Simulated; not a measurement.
# Bi2As2O8, r2SCAN: a self-consistent calculation at fixed positions

Program: an electronic-structure code (development build), plane waves with its own PAW datasets. The cell is a slab in vacuum. It was generated, and needn't be a real material.

## Input

Lengths are in Å, energies in eV and positions fractional. Keys for the starting density, mixing and convergence are left out.

```yaml
crystal:
  lattice:
    - [10.147401, 0.0, 0.0]
    - [-1.200785, -4.950881, 0.0]
    - [0.0, 0.0, 15.035275]
  atoms:
    - { symbol: Bi, position: [0.709372, 0.354805, 0.142015] }
    - { symbol: Bi, position: [0.098338, 0.529127, 0.192703] }
    - { symbol: As, position: [0.927861, 0.969735, 0.031975] }
    - { symbol: As, position: [0.300359, 0.146092, 0.085727] }
    - { symbol: O, position: [0.527703, 0.899427, 0.145729] }
    - { symbol: O, position: [0.193722, 0.295259, 0.081213] }
    - { symbol: O, position: [0.772067, 0.731523, 0.026558] }
    - { symbol: O, position: [0.311621, 0.953109, 0.016996] }
    - { symbol: O, position: [0.284327, 0.960748, 0.182279] }
    - { symbol: O, position: [0.038944, 0.825348, 0.060442] }
    - { symbol: O, position: [0.466128, 0.378788, 0.099711] }
    - { symbol: O, position: [0.925769, 0.162686, 0.124236] }
kpoints:
  mp_grid: { grid: [2, 4, 1], shift: [0.5, 0.5, 0.0] }
magnetization:
  spin_polarized: false
scf:
  occupations: { method: fermi_dirac }
  lower_state_search: "off"
hamiltonian:
  pseudopotentials: { kind: paw }
  xc: r2scan
basis:
  ecutwfc: 500
```

## Result

- Free energy: -39079.2739 eV per cell, -3256.6062 eV per atom (its zero depends on the PAW datasets)
- Energy extrapolated to zero smearing: -39079.1337 eV per cell
- Valence electrons: 108
- k-points at the start of the run: 4
- Spin: not polarised

Electrons near each atom are the smooth valence density's integral over a sphere (radii in Å: Bi 1.40, As 1.40, O 0.95). The spheres may overlap, only waves up to 11 Å⁻¹ are summed, and the values aren't ionic charges.

| Atom | Electrons |
|---|---|
| Bi 1 | 12.35 |
| Bi 2 | 12.38 |
| As 3 | 16.38 |
| As 4 | 18.55 |
| O 5 | 5.20 |
| O 6 | 6.10 |
| O 7 | 5.61 |
| O 8 | 6.07 |
| O 9 | 5.66 |
| O 10 | 5.90 |
| O 11 | 5.52 |
| O 12 | 5.74 |

Long-wave Fourier components of the smooth valence density, as its integral over the cell times exp(-iG·r), in electrons:

| h k l | d, Å | Re | Im |
|---|---|---|---|
| 0 0 1 | 15.035 | 79.0 | -59.5 |
| 1 0 0 | 9.861 | 14.5 | -12.0 |
| 1 0 1 | 8.246 | 2.00 | -12.0 |
| 1 0 -1 | 8.246 | 19.7 | -1.47 |
| 0 0 2 | 7.518 | 21.7 | -72.1 |
| 1 0 2 | 5.979 | -1.93 | -1.82 |
| 1 0 -2 | 5.979 | 14.7 | 5.09 |
| 0 0 3 | 5.012 | -13.5 | -43.5 |
| 0 1 0 | 4.951 | 16.3 | -11.2 |
| 2 0 0 | 4.931 | -8.42 | 7.42 |
| 1 -1 0 | 4.913 | 8.29 | -17.1 |
| 0 1 1 | 4.702 | 8.59 | -7.17 |
| 0 1 -1 | 4.702 | 30.0 | -7.72 |
| 2 0 1 | 4.685 | -11.6 | 17.4 |

This state isn't known to be the ground state.
